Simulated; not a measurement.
# Pt6B2Nd2, PBE +U: a self-consistent calculation at fixed positions

Program: an electronic-structure code (development build), plane waves with its own PAW datasets. The cell matches entry 1511262 of the Crystallography Open Database, at 1.033 times its volume per atom.

## Input

Lengths are in Å, energies in eV and positions fractional. Keys for the starting density, mixing and convergence are left out.

```yaml
crystal:
  lattice:
    - [4.03232579, 4.03232579, 0.0]
    - [0.0, 4.03232579, 5.10232249]
    - [4.03232579, 0.0, 5.10232249]
  atoms:
    - { symbol: Pt, position: [0.44705, 0.05295, 0.05295] }
    - { symbol: Pt, position: [0.94705, 0.55295, 0.55295] }
    - { symbol: B, position: [0.169, 0.331, 0.331] }
    - { symbol: B, position: [0.669, 0.831, 0.831] }
    - { symbol: Pt, position: [0.0, 0.5, 0.0] }
    - { symbol: Pt, position: [0.5, 0.0, 0.5] }
    - { symbol: Pt, position: [0.0, 0.0, 0.5] }
    - { symbol: Pt, position: [0.5, 0.5, 0.0] }
    - { symbol: Nd, position: [0.0, 0.0, 0.0], spin: 3.0 }
    - { symbol: Nd, position: [0.5, 0.5, 0.5], spin: 3.0 }
kpoints:
  mp_grid: { grid: [4, 4, 4], shift: [0.0, 0.0, 0.0] }
magnetization:
  spin_polarized: true
scf:
  occupations: { method: fermi_dirac, width: 0.1319 }
hamiltonian:
  pseudopotentials: { kind: paw }
  xc: pbe
  hubbard:
    projectors: all-electron-ortho-atomic
    sites: [{ species: Nd, l: f, u_eff: 3.07 }]
basis:
  ecutwfc: 420
```

## Result

- Free energy: -90119.3736 eV per cell, -9011.9374 eV per atom (its zero depends on the PAW datasets)
- Energy extrapolated to zero smearing: -90119.3105 eV per cell
- Valence electrons: 142
- k-points at the start of the run: 36 (the crystal's symmetry wasn't imposed)
- Spin: collinear
- Total spin moment of the cell: about 6.1 μB

Electrons near each atom are the smooth valence density's integral over a sphere (radii in Å: Pt 1.40, B 1.15, Nd 1.40). The spheres may overlap, only waves up to 11 Å⁻¹ are summed, and the values aren't ionic charges. The spin moments are the program's own, from other spheres that don't overlap.

| Atom | Electrons | Spin moment, μB |
|---|---|---|
| Pt 1 | 17.16 | -0.03 |
| Pt 2 | 17.16 | -0.03 |
| B 3 | 3.03 | -0.01 |
| B 4 | 3.03 | -0.01 |
| Pt 5 | 17.13 | -0.01 |
| Pt 6 | 17.13 | -0.01 |
| Pt 7 | 17.13 | -0.01 |
| Pt 8 | 17.13 | -0.01 |
| Nd 9 | 11.55 | 3.03 |
| Nd 10 | 11.55 | 3.03 |

Long-wave Fourier components of the smooth valence density, as its integral over the cell times exp(-iG·r), in electrons:

| h k l | d, Å | Re | Im |
|---|---|---|---|
| 0 1 1 | 5.102 | -17.8 | -14.6 |
| 1 0 1 | 4.032 | -13.1 | 0.00 |
| 1 1 0 | 4.032 | -13.1 | 0.00 |
| 1 0 -1 | 3.164 | -2.71 | -11.5 |
| 1 1 2 | 3.164 | -2.71 | 11.5 |
| 1 2 1 | 3.164 | -2.71 | 11.5 |
| 1 -1 0 | 3.164 | -2.71 | -11.5 |
| 0 1 -1 | 2.851 | -5.99 | -0.01 |
| 2 1 1 | 2.851 | -6.00 | 0.00 |
| 0 2 2 | 2.551 | 50.3 | -19.6 |
| 0 0 2 | 2.489 | 58.2 | -9.32 |
| 0 2 0 | 2.489 | 58.2 | -9.33 |
| 2 0 0 | 2.489 | 58.2 | 9.33 |
| 2 2 2 | 2.489 | 58.2 | -9.33 |

This state isn't known to be the ground state. An open f shell has many self-consistent states, and a run often ends in a higher one.
